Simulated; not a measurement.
# K2Ga2Bi2, PBE: a self-consistent calculation at fixed positions

Program: an electronic-structure code (development build), plane waves with its own PAW datasets. The cell is a known structure type with other elements put in, at an estimated volume. It was generated, and needn't be a real material.

## Input

Lengths are in Å, energies in eV and positions fractional. Keys for the starting density, mixing and convergence are left out.

```yaml
crystal:
  lattice:
    - [2.176854, 3.770421, 0.0]
    - [-2.176854, 3.770421, 0.0]
    - [0.0, 0.0, 13.1522]
  atoms:
    - { symbol: K, position: [0.3333, 0.3334, 0.7018] }
    - { symbol: K, position: [0.6666, 0.6667, 0.2018] }
    - { symbol: Ga, position: [0.0, 0.0, 0.0] }
    - { symbol: Ga, position: [0.0, 0.0, 0.5] }
    - { symbol: Bi, position: [0.3333, 0.3334, 0.3923] }
    - { symbol: Bi, position: [0.6666, 0.6667, 0.8923] }
kpoints:
  mp_grid: { grid: [5, 5, 2], shift: [0.0, 0.0, 0.5] }
magnetization:
  spin_polarized: false
scf:
  occupations: { method: gaussian, width: 0.2011 }
  lower_state_search: "off"
hamiltonian:
  pseudopotentials: { kind: paw }
  xc: pbe
basis:
  ecutwfc: 420
```

## Result

- Free energy: -35435.2709 eV per cell, -5905.8785 eV per atom (its zero depends on the PAW datasets)
- Energy extrapolated to zero smearing: -35435.2159 eV per cell
- Valence electrons: 74
- k-points at the start of the run: 15
- Spin: not polarised

Electrons near each atom are the smooth valence density's integral over a sphere (radii in Å: K 1.40, Ga 1.40, Bi 1.40). The spheres may overlap, only waves up to 11 Å⁻¹ are summed, and the values aren't ionic charges.

| Atom | Electrons |
|---|---|
| K 1 | 7.85 |
| K 2 | 7.85 |
| Ga 3 | 11.80 |
| Ga 4 | 11.80 |
| Bi 5 | 12.83 |
| Bi 6 | 12.83 |

Long-wave Fourier components of the smooth valence density, as its integral over the cell times exp(-iG·r), in electrons:

| h k l | d, Å | Re | Im |
|---|---|---|---|
| 0 0 2 | 6.576 | 16.8 | 16.5 |
| 0 1 0 | 3.770 | 4.52 | 0.00 |
| 1 0 0 | 3.770 | 4.52 | 0.00 |
| 1 1 0 | 3.770 | 4.52 | 0.00 |
| 0 1 1 | 3.624 | -0.60 | 15.8 |
| 0 1 -1 | 3.624 | 0.61 | 15.8 |
| 1 0 1 | 3.624 | -0.61 | 15.8 |
| 1 0 -1 | 3.624 | 0.60 | 15.8 |
| 1 1 1 | 3.624 | 0.61 | -15.8 |
| 1 1 -1 | 3.624 | -0.61 | -15.8 |
| 0 0 4 | 3.288 | 7.07 | 17.2 |
| 0 1 2 | 3.271 | 21.5 | -5.41 |
| 0 1 -2 | 3.271 | 21.5 | 5.41 |
| 1 0 2 | 3.271 | 21.5 | -5.41 |

This state isn't known to be the ground state.
